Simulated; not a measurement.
# Au2H2Br8, PBE: a self-consistent calculation at fixed positions

Program: an electronic-structure code (development build), plane waves with its own PAW datasets. The cell is a known structure type with other elements put in, then strained and with its atoms displaced. It was generated, and needn't be a real material.

## Input

Lengths are in Å, energies in eV and positions fractional. Keys for the starting density, mixing and convergence are left out.

```yaml
crystal:
  lattice:
    - [-0.041084, 5.693419, 0.011189]
    - [5.943136, -2.890078, -0.070437]
    - [2.052836, -0.032484, -8.959058]
  atoms:
    - { symbol: Au, position: [0.989813, 0.489517, 0.494963] }
    - { symbol: Au, position: [0.490951, 0.496198, 0.997716] }
    - { symbol: H, position: [0.230226, 0.001423, 0.747983] }
    - { symbol: H, position: [0.771621, 0.009238, 0.261763] }
    - { symbol: Br, position: [0.814775, 0.134371, 0.571354] }
    - { symbol: Br, position: [0.670733, 0.88306, 0.930429] }
    - { symbol: Br, position: [0.211676, 0.877621, 0.413421] }
    - { symbol: Br, position: [0.333579, 0.118188, 0.075703] }
    - { symbol: Br, position: [0.707397, 0.521774, 0.657579] }
    - { symbol: Br, position: [0.169517, 0.459439, 0.852081] }
    - { symbol: Br, position: [0.279092, 0.455008, 0.361395] }
    - { symbol: Br, position: [0.80338, 0.534404, 0.145082] }
kpoints:
  mp_grid: { grid: [4, 3, 2], shift: [0.5, 0.0, 0.5] }
magnetization:
  spin_polarized: false
scf:
  occupations: { method: fermi_dirac }
  lower_state_search: "off"
hamiltonian:
  pseudopotentials: { kind: paw }
  xc: pbe
basis:
  ecutwfc: 420
```

## Result

- Free energy: -48585.2336 eV per cell, -4048.7695 eV per atom (its zero depends on the PAW datasets)
- Energy extrapolated to zero smearing: -48585.0818 eV per cell
- Valence electrons: 96
- k-points at the start of the run: 12
- Spin: not polarised

Electrons near each atom are the smooth valence density's integral over a sphere (radii in Å: Au 1.40, H 0.66, Br 1.40). The spheres may overlap, only waves up to 11 Å⁻¹ are summed, and the values aren't ionic charges.

| Atom | Electrons |
|---|---|
| Au 1 | 18.80 |
| Au 2 | 18.71 |
| H 3 | 0.38 |
| H 4 | 0.38 |
| Br 5 | 6.60 |
| Br 6 | 6.23 |
| Br 7 | 6.22 |
| Br 8 | 6.29 |
| Br 9 | 6.18 |
| Br 10 | 6.30 |
| Br 11 | 6.37 |
| Br 12 | 6.35 |

Long-wave Fourier components of the smooth valence density, as the integral over the cell of the density times exp(-iG·r), in electrons:

| h k l | d, Å | Re | Im |
|---|---|---|---|
| 0 0 1 | 8.936 | 0.30 | -0.52 |
| 0 1 0 | 5.758 | -36.6 | -2.80 |
| 0 1 1 | 5.456 | 1.06 | 0.74 |
| 1 -1 0 | 5.130 | 0.20 | 0.49 |
| 1 0 0 | 5.077 | 0.34 | 0.14 |
| 1 -1 -1 | 4.672 | 39.7 | -0.88 |
| 1 0 1 | 4.616 | -40.2 | -1.09 |
| 0 0 2 | 4.468 | 33.9 | 2.01 |
| 0 1 -1 | 4.395 | -0.20 | 2.08 |
| 1 -1 1 | 4.256 | 24.6 | 0.20 |
| 1 0 -1 | 4.236 | -25.6 | -0.78 |
| 0 1 2 | 4.014 | -24.0 | -2.51 |
| 1 -1 -2 | 3.565 | 12.4 | 2.97 |
| 1 0 2 | 3.533 | 12.4 | 1.06 |

This state isn't known to be the ground state.
